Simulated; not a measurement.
# F6PdZn, PBE with spin-orbit coupling: a self-consistent calculation at fixed positions

Program: an electronic-structure code (development build), plane waves with its own PAW datasets. The cell is a crystal's, with a point defect. It was generated, and needn't be a real material.

## Input

Lengths are in Å, energies in eV and positions fractional. Keys for the starting density, mixing and convergence are left out.

```yaml
crystal:
  lattice:
    - [2.405384, 4.417411, 0.045195]
    - [-2.503093, 4.473823, -0.041202]
    - [0.112218, -2.961619, 4.697415]
  atoms:
    - { symbol: F, position: [0.219846, 0.654304, 0.761606] }
    - { symbol: F, position: [0.920191, 0.219068, 0.786654] }
    - { symbol: F, position: [0.607977, 0.918807, 0.746712] }
    - { symbol: Pd, position: [0.743711, 0.40288, 0.235403], spin: 1, spin_axis: [0.0202, -0.53322, 0.84574] }
    - { symbol: F, position: [0.089964, 0.747493, 0.227597] }
    - { symbol: F, position: [0.355179, 0.106211, 0.207749] }
    - { symbol: F, position: [0.030391, 0.984313, 0.002155] }
    - { symbol: Zn, position: [0.47597, 0.492763, 0.466616] }
kpoints:
  mp_grid: { grid: [5, 5, 4], shift: [0.0, 0.5, 0.0] }
magnetization:
  noncollinear: true
  spin_orbit: true
scf:
  occupations: { method: fermi_dirac, width: 0.0196 }
hamiltonian:
  pseudopotentials: { kind: paw_fr }
  xc: pbe
basis:
  ecutwfc: 420
```

## Result

- Free energy: -15128.1004 eV per cell, -1891.0125 eV per atom (its zero depends on the PAW datasets)
- Energy extrapolated to zero smearing: -15128.1004 eV per cell
- Valence electrons: 72
- k-points at the start of the run: 100
- Spin: spinor wavefunctions
- Total spin moment of the cell: about (1.8, -0.7, -0.9) μB

Electrons near each atom are the smooth valence density's integral over a sphere (radii in Å: F 0.96, Pd 1.40, Zn 1.40). The spheres may overlap, only waves up to 11 Å⁻¹ are summed, and the values aren't ionic charges. The spin moments are the program's own, under a smooth weight round each atom that overlaps its neighbours', so an atom can show some of a neighbour's spin and they needn't add up to the total.

| Atom | Electrons | Spin moment (x, y, z), μB |
|---|---|---|
| F 1 | 6.57 | 0.18, -0.03, -0.07 |
| F 2 | 6.51 | 0.42, -0.15, -0.20 |
| F 3 | 6.53 | 0.24, -0.10, -0.13 |
| Pd 4 | 17.13 | 0.04, -0.07, -0.03 |
| F 5 | 6.60 | 0.17, -0.06, -0.09 |
| F 6 | 6.59 | 0.28, -0.12, -0.16 |
| F 7 | 6.50 | 0.65, -0.23, -0.33 |
| Zn 8 | 11.96 | 0.05, -0.01, -0.03 |

Long-wave Fourier components of the smooth valence density, as its integral over the cell times exp(-iG·r), in electrons:

| h k l | d, Å | Re | Im |
|---|---|---|---|
| 0 0 1 | 4.697 | 2.03 | -10.3 |
| 1 1 -1 | 4.237 | 5.30 | 2.19 |
| 0 1 0 | 4.110 | -7.20 | -3.44 |
| 1 0 0 | 4.108 | -1.07 | 4.03 |
| 1 1 0 | 3.762 | 22.1 | -4.95 |
| 0 1 -1 | 3.743 | 22.1 | -12.1 |
| 1 0 -1 | 3.594 | 11.0 | -2.50 |
| 1 1 -2 | 2.759 | 6.08 | -0.65 |
| 1 0 1 | 2.755 | 16.7 | 1.94 |
| 0 1 1 | 2.695 | 6.65 | 8.32 |
| 1 2 -1 | 2.562 | -3.19 | -5.08 |
| 2 1 -1 | 2.511 | -5.67 | 3.54 |
| 1 -1 0 | 2.453 | -3.59 | -6.65 |
| 0 1 -2 | 2.396 | -0.56 | 5.35 |

This state isn't known to be the ground state.
